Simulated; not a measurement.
# CdPd, LDA: a self-consistent calculation at fixed positions

Program: an electronic-structure code (development build), plane waves with its own PAW datasets. The cell is a slab in vacuum. It was generated, and needn't be a real material.

## Input

Lengths are in Å, energies in eV and positions fractional. Keys for the starting density, mixing and convergence are left out.

```yaml
crystal:
  lattice:
    - [3.010244, 0.0, 0.0]
    - [0.007449, -4.732492, 0.0]
    - [0.0, 0.0, 10.608282]
  atoms:
    - { symbol: Cd, position: [0.987674, 0.194287, 0.099969] }
    - { symbol: Pd, position: [0.463948, 0.687945, 0.10164] }
kpoints:
  mp_grid: { grid: [6, 4, 1], shift: [0.0, 0.5, 0.0] }
magnetization:
  spin_polarized: true
scf:
  occupations: { method: gaussian, width: 0.0603 }
hamiltonian:
  pseudopotentials: { kind: paw }
  xc: lda
basis:
  ecutwfc: 420
```

## Result

- Free energy: -14960.9646 eV per cell, -7480.4823 eV per atom (its zero depends on the PAW datasets)
- Energy extrapolated to zero smearing: -14960.9615 eV per cell
- Valence electrons: 38
- k-points at the start of the run: 12
- Spin: collinear, with every site's spin moment under 0.01 μB

Electrons near each atom are the smooth valence density's integral over a sphere (radii in Å: Cd 1.40, Pd 1.40). The spheres may overlap, only waves up to 11 Å⁻¹ are summed, and the values aren't ionic charges.

| Atom | Electrons |
|---|---|
| Cd 1 | 18.70 |
| Pd 2 | 17.11 |

Long-wave Fourier components of the smooth valence density, as its integral over the cell times exp(-iG·r), in electrons:

| h k l | d, Å | Re | Im |
|---|---|---|---|
| 0 0 1 | 10.608 | 29.5 | -21.6 |
| 0 0 2 | 5.304 | 9.85 | -31.3 |
| 0 1 0 | 4.732 | -0.01 | -1.73 |
| 0 1 1 | 4.322 | -0.88 | -1.48 |
| 0 1 -1 | 4.322 | 0.98 | -1.55 |
| 0 0 3 | 3.536 | -9.00 | -26.4 |
| 0 1 2 | 3.531 | -1.55 | -0.89 |
| 0 1 -2 | 3.531 | 1.82 | -0.73 |
| 1 0 0 | 3.010 | 1.98 | -1.60 |
| 1 0 1 | 2.896 | 0.75 | -2.31 |
| 1 0 -1 | 2.896 | 2.61 | -0.15 |
| 0 1 3 | 2.833 | -1.87 | 0.03 |
| 0 1 -3 | 2.833 | 1.98 | 0.54 |
| 0 0 4 | 2.652 | -18.7 | -13.1 |

This state isn't known to be the ground state.
